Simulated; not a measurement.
# P2Na6, PBE: a self-consistent calculation at fixed positions

Program: an electronic-structure code (development build), plane waves with its own PAW datasets. The cell is strained, with displaced atoms. It was generated, and needn't be a real material.

## Input

Lengths are in Å, energies in eV and positions fractional. Keys for the starting density, mixing and convergence are left out.

```yaml
crystal:
  lattice:
    - [5.065162, 0.022386, 0.02399]
    - [-2.513194, 4.377992, -0.01565]
    - [0.042377, -0.007456, 8.882574]
  atoms:
    - { symbol: P, position: [0.338644, 0.651761, 0.253869] }
    - { symbol: P, position: [0.677576, 0.330948, 0.748897] }
    - { symbol: Na, position: [0.024655, 0.027018, 0.256603] }
    - { symbol: Na, position: [0.996582, 0.991734, 0.754236] }
    - { symbol: Na, position: [0.317311, 0.65896, 0.586797] }
    - { symbol: Na, position: [0.677614, 0.330409, 0.084467] }
    - { symbol: Na, position: [0.344143, 0.664717, 0.925539] }
    - { symbol: Na, position: [0.655573, 0.333887, 0.416444] }
kpoints:
  mp_grid: { grid: [4, 4, 2], shift: [0.5, 0.5, 0.5] }
magnetization:
  spin_polarized: false
scf:
  occupations: { method: gaussian, width: 0.1814 }
  lower_state_search: "off"
hamiltonian:
  pseudopotentials: { kind: paw }
  xc: pbe
basis:
  ecutwfc: 420
```

## Result

- Free energy: -10432.6130 eV per cell, -1304.0766 eV per atom (its zero depends on the PAW datasets)
- Energy extrapolated to zero smearing: -10432.6130 eV per cell
- Valence electrons: 64
- k-points at the start of the run: 16
- Spin: not polarised

Electrons near each atom are the smooth valence density's integral over a sphere (radii in Å: P 1.39, Na 1.40). The spheres may overlap, only waves up to 11 Å⁻¹ are summed, and the values aren't ionic charges.

| Atom | Electrons |
|---|---|
| P 1 | 4.27 |
| P 2 | 4.26 |
| Na 3 | 8.32 |
| Na 4 | 8.31 |
| Na 5 | 8.26 |
| Na 6 | 8.26 |
| Na 7 | 8.26 |
| Na 8 | 8.27 |

Long-wave Fourier components of the smooth valence density, as its integral over the cell times exp(-iG·r), in electrons:

| h k l | d, Å | Re | Im |
|---|---|---|---|
| 0 0 1 | 8.882 | 0.02 | -0.31 |
| 0 0 2 | 4.441 | -6.59 | 0.48 |
| 1 0 0 | 4.404 | -3.17 | -0.94 |
| 0 1 0 | 4.389 | -4.08 | -1.37 |
| 1 -1 0 | 4.370 | -3.13 | 0.41 |
| 1 0 1 | 3.957 | 5.70 | 1.43 |
| 0 1 -1 | 3.938 | 9.16 | 0.04 |
| 1 -1 1 | 3.936 | -7.31 | 0.80 |
| 1 0 -1 | 3.934 | -6.45 | 0.16 |
| 0 1 1 | 3.932 | -8.90 | 0.60 |
| 1 -1 -1 | 3.907 | 6.70 | 1.42 |
| 1 0 2 | 3.139 | -18.8 | -0.01 |
| 1 -1 2 | 3.129 | -18.0 | 3.09 |
| 0 1 -2 | 3.124 | -18.7 | -0.07 |

This state isn't known to be the ground state.
